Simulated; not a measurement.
# Gd2As2, PBE: a self-consistent calculation at fixed positions

Program: an electronic-structure code (development build), plane waves with its own PAW datasets. The cell matches entry 9008637 of the Crystallography Open Database, at 1.045 times its volume per atom.

## Input

Lengths are in Å, energies in eV and positions fractional. Keys for the starting density, mixing and convergence are left out.

```yaml
crystal:
  lattice:
    - [0.0, 2.97004188, 2.97004188]
    - [2.97004188, 0.0, 2.97004188]
    - [5.94008375, 5.94008375, 0.0]
  atoms:
    - { symbol: Gd, position: [0.0, 0.0, 0.0] }
    - { symbol: Gd, position: [0.0, 0.0, 0.5] }
    - { symbol: As, position: [0.5, 0.5, 0.25] }
    - { symbol: As, position: [0.5, 0.5, 0.75] }
kpoints:
  mp_grid: { grid: [5, 5, 3], shift: [0.0, 0.0, 0.5] }
magnetization:
  spin_polarized: true
scf:
  occupations: { method: fermi_dirac }
hamiltonian:
  pseudopotentials: { kind: paw }
  xc: pbe
basis:
  ecutwfc: 420
```

## Result

- Free energy: -28382.8570 eV per cell, -7095.7142 eV per atom (its zero depends on the PAW datasets)
- Energy extrapolated to zero smearing: -28382.8485 eV per cell
- Valence electrons: 66
- k-points at the start of the run: 24
- Spin: collinear
- Total spin moment of the cell: about 14.0 μB

Electrons near each atom are the smooth valence density's integral over a sphere (radii in Å: Gd 1.40, As 1.40). The spheres may overlap, only waves up to 11 Å⁻¹ are summed, and the values aren't ionic charges. The spin moments are the program's own, from other spheres that don't overlap.

| Atom | Electrons | Spin moment, μB |
|---|---|---|
| Gd 1 | 15.65 | 6.94 |
| Gd 2 | 15.65 | 6.94 |
| As 3 | 14.23 | -0.07 |
| As 4 | 14.23 | -0.07 |

Long-wave Fourier components of the smooth valence density, as its integral over the cell times exp(-iG·r), in electrons:

| h k l | d, Å | Re | Im |
|---|---|---|---|
| 1 0 0 | 3.429 | 1.04 | 0.00 |
| 1 1 2 | 3.429 | 1.05 | 0.00 |
| 0 1 0 | 3.429 | 1.04 | 0.00 |
| 0 0 2 | 3.429 | 1.05 | 0.00 |
| 0 1 2 | 2.970 | 40.6 | 0.00 |
| 1 0 2 | 2.970 | 40.6 | 0.00 |
| 1 1 0 | 2.970 | 40.6 | 0.00 |
| 2 1 2 | 2.100 | 29.0 | 0.00 |
| 1 2 2 | 2.100 | 29.0 | 0.00 |
| 1 -1 0 | 2.100 | 28.9 | 0.00 |
| 1 0 -2 | 2.100 | 29.0 | 0.00 |
| 1 1 4 | 2.100 | 29.0 | 0.00 |
| 0 1 -2 | 2.100 | 29.0 | 0.00 |
| 2 0 2 | 1.791 | -1.70 | 0.00 |

This state isn't known to be the ground state.
